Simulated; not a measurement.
# Sr6Ga2N6, a composed functional: a self-consistent calculation at fixed positions

Program: an electronic-structure code (development build), plane waves with its own PAW datasets. The cell is disordered. It was generated, and needn't be a real material.

## Input

Lengths are in Å, energies in eV and positions fractional. Keys for the starting density, mixing and convergence are left out.

```yaml
crystal:
  lattice:
    - [6.707814, 0.308976, 1.999446]
    - [0.509779, 6.717461, 0.898706]
    - [0.227638, 0.044711, 6.149121]
  atoms:
    - { symbol: Sr, position: [0.345841, 0.816553, 0.33287] }
    - { symbol: Sr, position: [0.357478, 0.407351, 0.102031] }
    - { symbol: Sr, position: [0.992148, 0.975812, 0.779798] }
    - { symbol: Sr, position: [0.793776, 0.904318, 0.335776] }
    - { symbol: Sr, position: [0.446513, 0.022075, 0.804185] }
    - { symbol: Sr, position: [0.090437, 0.490476, 0.724927] }
    - { symbol: Ga, position: [0.709952, 0.586879, 0.080598] }
    - { symbol: Ga, position: [0.983396, 0.255898, 0.157987] }
    - { symbol: "N", position: [0.686008, 0.276046, 0.399188] }
    - { symbol: "N", position: [0.826778, 0.550056, 0.508273] }
    - { symbol: "N", position: [0.292448, 0.200133, 0.494991] }
    - { symbol: "N", position: [0.653814, 0.130057, 0.035971] }
    - { symbol: "N", position: [0.059357, 0.667446, 0.078649] }
    - { symbol: "N", position: [0.837084, 0.294468, 0.610402] }
kpoints:
  mp_grid: { grid: [3, 3, 3], shift: [0.5, 0.5, 0.5] }
magnetization:
  spin_polarized: false
scf:
  occupations: { method: gaussian, width: 0.0172 }
  lower_state_search: "off"
hamiltonian:
  pseudopotentials: { kind: paw }
  xc: { exchange: { slater: 0.88, rpw86: 0.12 }, correlation: pbe }
basis:
  ecutwfc: 420
```

## Result

- Free energy: -30127.8664 eV per cell, -2151.9905 eV per atom (its zero depends on the PAW datasets)
- Energy extrapolated to zero smearing: -30127.8655 eV per cell
- Valence electrons: 116
- k-points at the start of the run: 14
- Spin: not polarised

Electrons near each atom are the smooth valence density's integral over a sphere (radii in Å: Sr 1.40, Ga 1.40, N 1.02). The spheres may overlap, only waves up to 11 Å⁻¹ are summed, and the values aren't ionic charges.

| Atom | Electrons |
|---|---|
| Sr 1 | 8.13 |
| Sr 2 | 8.19 |
| Sr 3 | 8.20 |
| Sr 4 | 8.26 |
| Sr 5 | 8.14 |
| Sr 6 | 8.25 |
| Ga 7 | 11.85 |
| Ga 8 | 12.00 |
| N 9 | 4.38 |
| N 10 | 4.40 |
| N 11 | 4.47 |
| N 12 | 4.46 |
| N 13 | 4.48 |
| N 14 | 4.39 |

Long-wave Fourier components of the smooth valence density, as the integral over the cell of the density times exp(-iG·r), in electrons:

| h k l | d, Å | Re | Im |
|---|---|---|---|
| 0 1 0 | 6.683 | -3.40 | -10.1 |
| 1 0 0 | 6.592 | 11.9 | 10.8 |
| 0 0 1 | 5.799 | 10.0 | -13.7 |
| 1 0 1 | 5.217 | 8.43 | 6.11 |
| 1 1 0 | 4.988 | -6.96 | -6.91 |
| 0 1 1 | 4.613 | -6.07 | 7.49 |
| 1 1 1 | 4.527 | -7.14 | -4.72 |
| 1 -1 0 | 4.445 | -5.62 | 1.03 |
| 0 1 -1 | 4.179 | -8.15 | -5.91 |
| 1 0 -1 | 3.814 | -8.33 | -1.26 |
| 1 -1 1 | 3.794 | 13.7 | -4.46 |
| 0 2 0 | 3.341 | 1.78 | -2.13 |
| 2 0 1 | 3.337 | 16.1 | 1.20 |
| 1 1 -1 | 3.314 | 6.28 | 5.89 |

This state isn't known to be the ground state.
